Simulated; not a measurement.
# SbCl2, PBE: a self-consistent calculation at fixed positions

Program: an electronic-structure code (development build), plane waves with its own PAW datasets. The system is an isolated atom, molecule or cluster in a periodic box.

## Input

Lengths are in Å, energies in eV and positions fractional. Keys for the starting density, mixing and convergence are left out.

```yaml
crystal:
  lattice:
    - [11.521266, 0.0, 0.0]
    - [0.0, 11.69531, 0.0]
    - [0.0, 0.0, 10.541148]
  atoms:
    - { symbol: Sb, position: [0.487306331, 0.539937755, 0.426956342] }
    - { symbol: Cl, position: [0.609364996, 0.615178245, 0.573043658] }
    - { symbol: Cl, position: [0.390635004, 0.384821755, 0.510481086] }
kpoints:
  mp_grid: { grid: [1, 1, 1], shift: [0.0, 0.0, 0.0] }
magnetization:
  spin_polarized: true
scf:
  occupations: { method: fermi_dirac }
hamiltonian:
  pseudopotentials: { kind: paw }
  xc: pbe
basis:
  ecutwfc: 420
```

## Result

- Free energy: -8644.5653 eV per cell, -2881.5218 eV per atom (its zero depends on the PAW datasets)
- Energy extrapolated to zero smearing: -8644.5623 eV per cell
- Valence electrons: 29
- k-points at the start of the run: 1
- Spin: collinear
- Total spin moment of the cell: about -1.0 μB

Electrons near each atom are the smooth valence density's integral over a sphere (radii in Å: Sb 1.40, Cl 1.28). The spheres may overlap, only waves up to 11 Å⁻¹ are summed, and the values aren't ionic charges. The spin moments are the program's own, from other spheres that don't overlap.

| Atom | Electrons | Spin moment, μB |
|---|---|---|
| Sb 1 | 13.11 | -0.17 |
| Cl 2 | 6.24 | -0.06 |
| Cl 3 | 6.22 | -0.05 |

Long-wave Fourier components of the smooth valence density, as its integral over the cell times exp(-iG·r), in electrons:

| h k l | d, Å | Re | Im |
|---|---|---|---|
| 0 1 0 | 11.695 | -23.9 | 3.49 |
| 1 0 0 | 11.521 | -24.5 | -1.13 |
| 0 0 1 | 10.541 | -25.3 | -2.79 |
| 1 1 0 | 8.208 | 15.4 | -2.29 |
| 1 -1 0 | 8.208 | 25.7 | 4.38 |
| 0 1 1 | 7.830 | 20.6 | 0.76 |
| 0 1 -1 | 7.830 | 20.9 | -5.89 |
| 1 0 1 | 7.777 | 19.3 | 4.78 |
| 1 0 -1 | 7.777 | 23.3 | -2.03 |
| 1 1 1 | 6.476 | -11.9 | -3.78 |
| 1 1 -1 | 6.476 | -14.5 | 6.47 |
| 1 -1 1 | 6.476 | -20.7 | -6.06 |
| 1 -1 -1 | 6.476 | -24.1 | -1.42 |
| 0 2 0 | 5.848 | 12.4 | -6.00 |

This state isn't known to be the ground state.
